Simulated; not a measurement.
# Re8Sn4As8, PBE: a self-consistent calculation at fixed positions

Program: an electronic-structure code (development build), plane waves with its own PAW datasets. The cell is a slab in vacuum. It was generated, and needn't be a real material.

## Input

Lengths are in Å, energies in eV and positions fractional. Keys for the starting density, mixing and convergence are left out.

```yaml
crystal:
  lattice:
    - [6.161908, 0.0, 0.0]
    - [-3.583046, -6.913438, 0.0]
    - [0.0, 0.0, 24.19397]
  atoms:
    - { symbol: Re, position: [0.328091, 0.650932, 0.027003] }
    - { symbol: Re, position: [0.052325, 0.150096, 0.264452] }
    - { symbol: Re, position: [0.622335, 0.219754, 0.021454] }
    - { symbol: Re, position: [0.341572, 0.729497, 0.251489] }
    - { symbol: Re, position: [0.575296, 0.28664, 0.188892] }
    - { symbol: Re, position: [0.326561, 0.818664, 0.427279] }
    - { symbol: Re, position: [0.038619, 0.095166, 0.096501] }
    - { symbol: Re, position: [0.743486, 0.548034, 0.335632] }
    - { symbol: Sn, position: [0.577814, 0.689586, 0.146998] }
    - { symbol: Sn, position: [0.288481, 0.1853, 0.374129] }
    - { symbol: Sn, position: [0.097217, 0.703592, 0.150444] }
    - { symbol: Sn, position: [0.796984, 0.16488, 0.380724] }
    - { symbol: As, position: [0.848693, 0.740341, 0.210879] }
    - { symbol: As, position: [0.59243, 0.252288, 0.447455] }
    - { symbol: As, position: [0.837855, 0.638777, 0.09287] }
    - { symbol: As, position: [0.491353, 0.114065, 0.310483] }
    - { symbol: As, position: [0.447552, 0.957337, 0.132113] }
    - { symbol: As, position: [0.141203, 0.424489, 0.354835] }
    - { symbol: As, position: [0.189142, 0.434087, 0.163633] }
    - { symbol: As, position: [0.918992, 0.927487, 0.404724] }
kpoints:
  mp_grid: { grid: [4, 3, 1], shift: [0.5, 0.0, 0.0] }
magnetization:
  spin_polarized: false
scf:
  occupations: { method: gaussian, width: 0.101 }
  lower_state_search: "off"
hamiltonian:
  pseudopotentials: { kind: paw }
  xc: pbe
basis:
  ecutwfc: 420
```

## Result

- Free energy: -149821.3728 eV per cell, -7491.0686 eV per atom (its zero depends on the PAW datasets)
- Energy extrapolated to zero smearing: -149821.2212 eV per cell
- Valence electrons: 296
- k-points at the start of the run: 6
- Spin: not polarised

Electrons near each atom are the smooth valence density's integral over a sphere (radii in Å: Re 1.40, Sn 1.40, As 1.40). The spheres may overlap, only waves up to 11 Å⁻¹ are summed, and the values aren't ionic charges.

| Atom | Electrons |
|---|---|
| Re 1 | 12.94 |
| Re 2 | 13.03 |
| Re 3 | 12.86 |
| Re 4 | 13.10 |
| Re 5 | 13.02 |
| Re 6 | 13.02 |
| Re 7 | 12.94 |
| Re 8 | 12.99 |
| Sn 9 | 13.07 |
| Sn 10 | 12.94 |
| Sn 11 | 13.57 |
| Sn 12 | 12.96 |
| As 13 | 14.54 |
| As 14 | 14.15 |
| As 15 | 14.82 |
| As 16 | 14.32 |
| As 17 | 14.29 |
| As 18 | 14.28 |
| As 19 | 14.21 |
| As 20 | 14.20 |

Long-wave Fourier components of the smooth valence density, as its integral over the cell times exp(-iG·r), in electrons:

| h k l | d, Å | Re | Im |
|---|---|---|---|
| 0 0 1 | 24.194 | 14.0 | -202 |
| 0 0 2 | 12.097 | -24.1 | -5.06 |
| 0 0 3 | 8.065 | 0.73 | -71.9 |
| 0 1 0 | 6.913 | 6.09 | -3.48 |
| 0 1 1 | 6.647 | -19.5 | 29.6 |
| 0 1 -1 | 6.647 | -21.7 | 32.6 |
| 0 0 4 | 6.048 | -57.4 | 18.2 |
| 0 1 2 | 6.002 | 54.4 | 13.5 |
| 0 1 -2 | 6.002 | -36.6 | -26.2 |
| 1 -1 0 | 5.773 | -17.8 | -13.1 |
| 1 -1 1 | 5.616 | -8.52 | 7.68 |
| 1 -1 -1 | 5.616 | 5.92 | 4.27 |
| 1 0 0 | 5.471 | -12.2 | -5.78 |
| 1 0 1 | 5.336 | -9.84 | -2.07 |

This state isn't known to be the ground state.
